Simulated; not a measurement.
# SnS, PBE: a self-consistent calculation at fixed positions

Program: an electronic-structure code (development build), plane waves with its own PAW datasets. The system is an isolated atom, molecule or cluster in a periodic box.

## Input

Lengths are in Å, energies in eV and positions fractional. Keys for the starting density, mixing and convergence are left out.

```yaml
crystal:
  lattice:
    - [9.097121, 0.0, 0.0]
    - [0.0, 8.461118, 0.0]
    - [0.0, 0.0, 13.024727]
  atoms:
    - { symbol: Sn, position: [0.930612, 0.550578, 0.097997] }
    - { symbol: S, position: [0.852492, 0.526817, 0.338475] }
kpoints:
  mp_grid: { grid: [1, 1, 1], shift: [0.0, 0.0, 0.0] }
magnetization:
  spin_polarized: false
scf:
  occupations: { method: fermi_dirac }
  lower_state_search: "off"
hamiltonian:
  pseudopotentials: { kind: paw }
  xc: pbe
basis:
  ecutwfc: 420
```

## Result

- Free energy: -6922.2508 eV per cell, -3461.1254 eV per atom (its zero depends on the PAW datasets)
- Energy extrapolated to zero smearing: -6922.2143 eV per cell
- Valence electrons: 20
- k-points at the start of the run: 1
- Spin: not polarised

Electrons near each atom are the smooth valence density's integral over a sphere (radii in Å: Sn 1.40, S 1.32). The spheres may overlap, only waves up to 11 Å⁻¹ are summed, and the values aren't ionic charges.

| Atom | Electrons |
|---|---|
| Sn 1 | 11.85 |
| S 2 | 4.83 |

Long-wave Fourier components of the smooth valence density, as its integral over the cell times exp(-iG·r), in electrons:

| h k l | d, Å | Re | Im |
|---|---|---|---|
| 0 0 1 | 13.025 | 7.51 | -12.8 |
| 1 0 0 | 9.097 | 14.9 | 9.95 |
| 0 1 0 | 8.461 | -17.5 | 4.87 |
| 1 0 1 | 7.458 | 14.1 | -7.27 |
| 1 0 -1 | 7.458 | 0.60 | 11.2 |
| 0 1 1 | 7.095 | -3.69 | 13.8 |
| 0 1 -1 | 7.095 | -9.61 | -8.58 |
| 0 0 2 | 6.512 | 1.47 | -6.51 |
| 1 1 0 | 6.196 | -15.4 | -4.87 |
| 1 -1 0 | 6.196 | -10.9 | -12.6 |
| 1 1 1 | 5.595 | -11.0 | 10.2 |
| 1 1 -1 | 5.595 | -3.78 | -8.93 |
| 1 -1 1 | 5.595 | -13.8 | 2.55 |
| 1 -1 -1 | 5.595 | 2.55 | -10.8 |

This state isn't known to be the ground state.
